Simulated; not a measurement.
# Y2Br2O8, r2SCAN: a self-consistent calculation at fixed positions

Program: an electronic-structure code (development build), plane waves with its own PAW datasets. The cell is a known structure type with other elements put in, then strained and with its atoms displaced. It was generated, and needn't be a real material.

## Input

Lengths are in Å, energies in eV and positions fractional. Keys for the starting density, mixing and convergence are left out.

```yaml
crystal:
  lattice:
    - [-3.442018, 3.436077, 3.046623]
    - [3.594233, -3.435449, 3.213226]
    - [3.572634, 3.566065, -3.045933]
  atoms:
    - { symbol: "Y", position: [0.987401, 0.97478, 0.998424] }
    - { symbol: "Y", position: [0.740908, 0.249286, 0.516777] }
    - { symbol: Br, position: [0.505153, 0.50937, 0.016091] }
    - { symbol: Br, position: [0.24065, 0.74612, 0.484638] }
    - { symbol: O, position: [0.518476, 0.338545, 0.201068] }
    - { symbol: O, position: [0.040771, 0.362129, 0.273486] }
    - { symbol: O, position: [0.132539, 0.311476, 0.831503] }
    - { symbol: O, position: [0.04363, 0.742138, 0.665224] }
    - { symbol: O, position: [0.322593, 0.988904, 0.341735] }
    - { symbol: O, position: [0.680731, 0.493843, 0.820206] }
    - { symbol: O, position: [0.65056, 0.940668, 0.658391] }
    - { symbol: O, position: [0.688672, 0.916809, 0.196948] }
kpoints:
  mp_grid: { grid: [4, 4, 4], shift: [0.5, 0.0, 0.5] }
magnetization:
  spin_polarized: false
scf:
  occupations: { method: fermi_dirac }
  lower_state_search: "off"
hamiltonian:
  pseudopotentials: { kind: paw }
  xc: r2scan
basis:
  ecutwfc: 500
```

## Result

- Free energy: -17844.9070 eV per cell, -1487.0756 eV per atom (its zero depends on the PAW datasets)
- Energy extrapolated to zero smearing: -17844.8878 eV per cell
- Valence electrons: 84
- k-points at the start of the run: 32
- Spin: not polarised

Electrons near each atom are the smooth valence density's integral over a sphere (radii in Å: Y 1.40, Br 1.40, O 0.95). The spheres may overlap, only waves up to 11 Å⁻¹ are summed, and the values aren't ionic charges.

| Atom | Electrons |
|---|---|
| Y 1 | 8.98 |
| Y 2 | 9.41 |
| Br 3 | 7.89 |
| Br 4 | 7.26 |
| O 5 | 5.82 |
| O 6 | 5.65 |
| O 7 | 5.77 |
| O 8 | 5.77 |
| O 9 | 5.85 |
| O 10 | 5.81 |
| O 11 | 5.73 |
| O 12 | 5.70 |

Long-wave Fourier components of the smooth valence density, as its integral over the cell times exp(-iG·r), in electrons:

| h k l | d, Å | Re | Im |
|---|---|---|---|
| 0 0 1 | 5.099 | -1.15 | -1.48 |
| 1 -1 0 | 4.914 | -0.77 | -0.17 |
| 0 1 0 | 4.825 | 4.31 | -5.27 |
| 0 1 -1 | 4.666 | 1.69 | 3.18 |
| 1 0 0 | 4.661 | 1.86 | 7.36 |
| 1 0 -1 | 4.602 | 6.15 | -6.52 |
| 1 -1 -1 | 3.579 | 23.2 | -0.10 |
| 1 -1 1 | 3.499 | 25.7 | 4.10 |
| 1 1 -1 | 3.127 | 2.39 | -2.79 |
| 0 1 1 | 2.925 | -8.69 | -5.68 |
| 1 0 1 | 2.866 | -2.16 | 6.04 |
| 1 -2 0 | 2.855 | -5.65 | 5.54 |
| 1 0 -2 | 2.825 | -7.19 | -2.86 |
| 0 1 -2 | 2.819 | -2.67 | 7.52 |

This state isn't known to be the ground state.
